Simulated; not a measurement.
# ZrIr, a composed functional: a self-consistent calculation at fixed positions

Program: an electronic-structure code (development build), plane waves with its own PAW datasets. The cell is a known structure type with other elements put in, at an estimated volume. It was generated, and needn't be a real material.

## Input

Lengths are in Å, energies in eV and positions fractional. Keys for the starting density, mixing and convergence are left out.

```yaml
crystal:
  lattice:
    - [3.345958, 0.0, 0.0]
    - [0.0, 3.345958, 0.0]
    - [0.0, 0.0, 3.345958]
  atoms:
    - { symbol: Zr, position: [0.5, 0.5, 0.5] }
    - { symbol: Ir, position: [0.0, 0.0, 0.0] }
kpoints:
  mp_grid: { grid: [5, 5, 5], shift: [0.0, 0.0, 0.0] }
magnetization:
  spin_polarized: false
scf:
  occupations: { method: fermi_dirac }
  lower_state_search: "off"
hamiltonian:
  pseudopotentials: { kind: paw }
  xc: { exchange: { pbe: 0.67, b88: 0.33 }, correlation: lyp }
basis:
  ecutwfc: 420
```

## Result

- Free energy: -16122.9508 eV per cell, -8061.4754 eV per atom (its zero depends on the PAW datasets)
- Energy extrapolated to zero smearing: -16122.9072 eV per cell
- Valence electrons: 29
- k-points at the start of the run: 10
- Spin: not polarised

Electrons near each atom are the smooth valence density's integral over a sphere (radii in Å: Zr 1.40, Ir 1.40). The spheres may overlap, only waves up to 11 Å⁻¹ are summed, and the values aren't ionic charges.

| Atom | Electrons |
|---|---|
| Zr 1 | 10.08 |
| Ir 2 | 15.99 |

Long-wave Fourier components of the smooth valence density, as its integral over the cell times exp(-iG·r), in electrons:

| h k l | d, Å | Re | Im |
|---|---|---|---|
| 0 0 1 | 3.346 | 4.38 | 0.00 |
| 0 1 0 | 3.346 | 4.38 | 0.00 |
| 1 0 0 | 3.346 | 4.38 | 0.00 |
| 0 1 1 | 2.366 | 11.7 | 0.00 |
| 0 1 -1 | 2.366 | 11.7 | 0.00 |
| 1 0 1 | 2.366 | 11.7 | 0.00 |
| 1 0 -1 | 2.366 | 11.7 | 0.00 |
| 1 1 0 | 2.366 | 11.7 | 0.00 |
| 1 -1 0 | 2.366 | 11.7 | 0.00 |
| 1 1 1 | 1.932 | 2.29 | 0.00 |
| 1 1 -1 | 1.932 | 2.29 | 0.00 |
| 1 -1 1 | 1.932 | 2.29 | 0.00 |
| 1 -1 -1 | 1.932 | 2.29 | 0.00 |
| 0 0 2 | 1.673 | 5.88 | 0.00 |

This state isn't known to be the ground state.
